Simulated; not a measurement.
# Cr3InB4, r2SCAN0: a self-consistent calculation at fixed positions

Program: an electronic-structure code (development build), plane waves with its own PAW datasets. The cell is a known structure type with other elements put in, at an estimated volume. It was generated, and needn't be a real material.

## Input

Lengths are in Å, energies in eV and positions fractional. Keys for the starting density, mixing and convergence are left out.

```yaml
crystal:
  lattice:
    - [3.117166, 0.0, 0.0]
    - [0.0, 8.378692, 0.0]
    - [0.0, 0.0, 3.096246]
  atoms:
    - { symbol: Cr, position: [0.0, 0.312, 0.0] }
    - { symbol: Cr, position: [0.0, 0.688, 0.0] }
    - { symbol: In, position: [0.5, 0.5, 0.5] }
    - { symbol: B, position: [0.5, 0.212, 0.5] }
    - { symbol: B, position: [0.5, 0.788, 0.5] }
    - { symbol: B, position: [0.0, 0.106, 0.5] }
    - { symbol: B, position: [0.0, 0.894, 0.5] }
    - { symbol: Cr, position: [0.5, 0.0, 0.0] }
kpoints:
  mp_grid: { grid: [4, 1, 4], shift: [0, 0, 0] }
magnetization:
  spin_polarized: false
scf:
  occupations: { method: gaussian, width: 0.2018 }
hamiltonian:
  pseudopotentials: { kind: paw }
  xc: r2scan0
basis:
  ecutwfc: 500
```

## Result

The hybrid ran on the mesh above. Its free energy and density were then corrected to a 6×2×6 mesh, by adding the change that an r2SCAN run showed between the two meshes.

- Free energy: -16376.2516 eV per cell, -2047.0314 eV per atom (its zero depends on the PAW datasets)
- Valence electrons: 67
- k-points at the start of the run: 9
- Spin: not polarised

Electrons near each atom are the smooth valence density's integral over a sphere (radii in Å: Cr 1.40, In 1.40, B 1.15). The spheres may overlap, only waves up to 11 Å⁻¹ are summed, and the values aren't ionic charges.

| Atom | Electrons |
|---|---|
| Cr 1 | 13.69 |
| Cr 2 | 13.69 |
| In 3 | 11.93 |
| B 4 | 3.09 |
| B 5 | 3.09 |
| B 6 | 3.24 |
| B 7 | 3.24 |
| Cr 8 | 13.73 |

Long-wave Fourier components of the smooth valence density, as its integral over the cell times exp(-iG·r), in electrons:

| h k l | d, Å | Re | Im |
|---|---|---|---|
| 0 1 0 | 8.379 | -3.28 | 0.00 |
| 0 2 0 | 4.189 | 2.15 | 0.00 |
| 1 0 0 | 3.117 | 1.96 | 0.00 |
| 0 0 1 | 3.096 | 15.3 | 0.00 |
| 1 1 0 | 2.921 | -7.37 | 0.00 |
| 1 -1 0 | 2.921 | -7.37 | 0.00 |
| 0 1 1 | 2.904 | 6.95 | 0.00 |
| 0 1 -1 | 2.904 | 6.95 | 0.00 |
| 0 3 0 | 2.793 | 15.6 | 0.00 |
| 1 2 0 | 2.501 | -23.9 | 0.00 |
| 1 -2 0 | 2.501 | -23.9 | 0.00 |
| 0 2 1 | 2.490 | -8.48 | 0.00 |
| 0 2 -1 | 2.490 | -8.48 | 0.00 |
| 1 0 1 | 2.197 | 12.6 | 0.00 |

This state isn't known to be the ground state.
